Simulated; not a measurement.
# CdCNi3, PBE: a self-consistent calculation at fixed positions

Program: an electronic-structure code (development build), plane waves with its own PAW datasets. The cell is a known structure type with other elements put in, then strained and with its atoms displaced. It was generated, and needn't be a real material.

## Input

Lengths are in Å, energies in eV and positions fractional. Keys for the starting density, mixing and convergence are left out.

```yaml
crystal:
  lattice:
    - [3.964346, 0.05379, 0.015755]
    - [0.05379, 3.839556, -0.076752]
    - [0.015755, -0.076752, 4.037586]
  atoms:
    - { symbol: Cd, position: [0.990307, 0.030207, 0.015805] }
    - { symbol: C, position: [0.477883, 0.520813, 0.490712] }
    - { symbol: Ni, position: [0.987832, 0.505427, 0.551757] }
    - { symbol: Ni, position: [0.521986, 0.981862, 0.506498] }
    - { symbol: Ni, position: [0.49038, 0.508723, 0.961633] }
kpoints:
  mp_grid: { grid: [5, 5, 5], shift: [0.5, 0.5, 0.0] }
magnetization:
  spin_polarized: false
scf:
  occupations: { method: fermi_dirac }
  lower_state_search: "off"
hamiltonian:
  pseudopotentials: { kind: paw }
  xc: pbe
basis:
  ecutwfc: 420
```

## Result

- Free energy: -26024.0388 eV per cell, -5204.8078 eV per atom (its zero depends on the PAW datasets)
- Energy extrapolated to zero smearing: -26023.9799 eV per cell
- Valence electrons: 78
- k-points at the start of the run: 63
- Spin: not polarised

Electrons near each atom are the smooth valence density's integral over a sphere (radii in Å: Cd 1.40, C 1.06, Ni 1.38). The spheres may overlap, only waves up to 11 Å⁻¹ are summed, and the values aren't ionic charges.

| Atom | Electrons |
|---|---|
| Cd 1 | 18.85 |
| C 2 | 3.98 |
| Ni 3 | 17.89 |
| Ni 4 | 18.05 |
| Ni 5 | 17.90 |

Long-wave Fourier components of the smooth valence density, as the integral over the cell of the density times exp(-iG·r), in electrons:

| h k l | d, Å | Re | Im |
|---|---|---|---|
| 0 0 1 | 4.035 | -2.08 | 7.43 |
| 1 0 0 | 3.963 | -2.26 | 2.89 |
| 0 1 0 | 3.836 | -2.73 | 0.52 |
| 1 0 1 | 2.840 | 2.59 | -3.09 |
| 0 1 -1 | 2.836 | 1.93 | 4.03 |
| 1 0 -1 | 2.815 | 2.83 | -1.84 |
| 1 1 0 | 2.796 | 1.67 | -1.80 |
| 0 1 1 | 2.728 | 0.54 | -11.7 |
| 1 -1 0 | 2.719 | 1.55 | 6.99 |
| 1 1 -1 | 2.322 | 43.3 | 1.43 |
| 1 -1 1 | 2.291 | 42.4 | -0.68 |
| 1 1 1 | 2.274 | 42.6 | -3.62 |
| 1 -1 -1 | 2.220 | 40.9 | 4.18 |
| 0 0 2 | 2.018 | 38.6 | -4.01 |

This state isn't known to be the ground state. Spin polarisation was switched off, and a magnetic state may lie much lower.
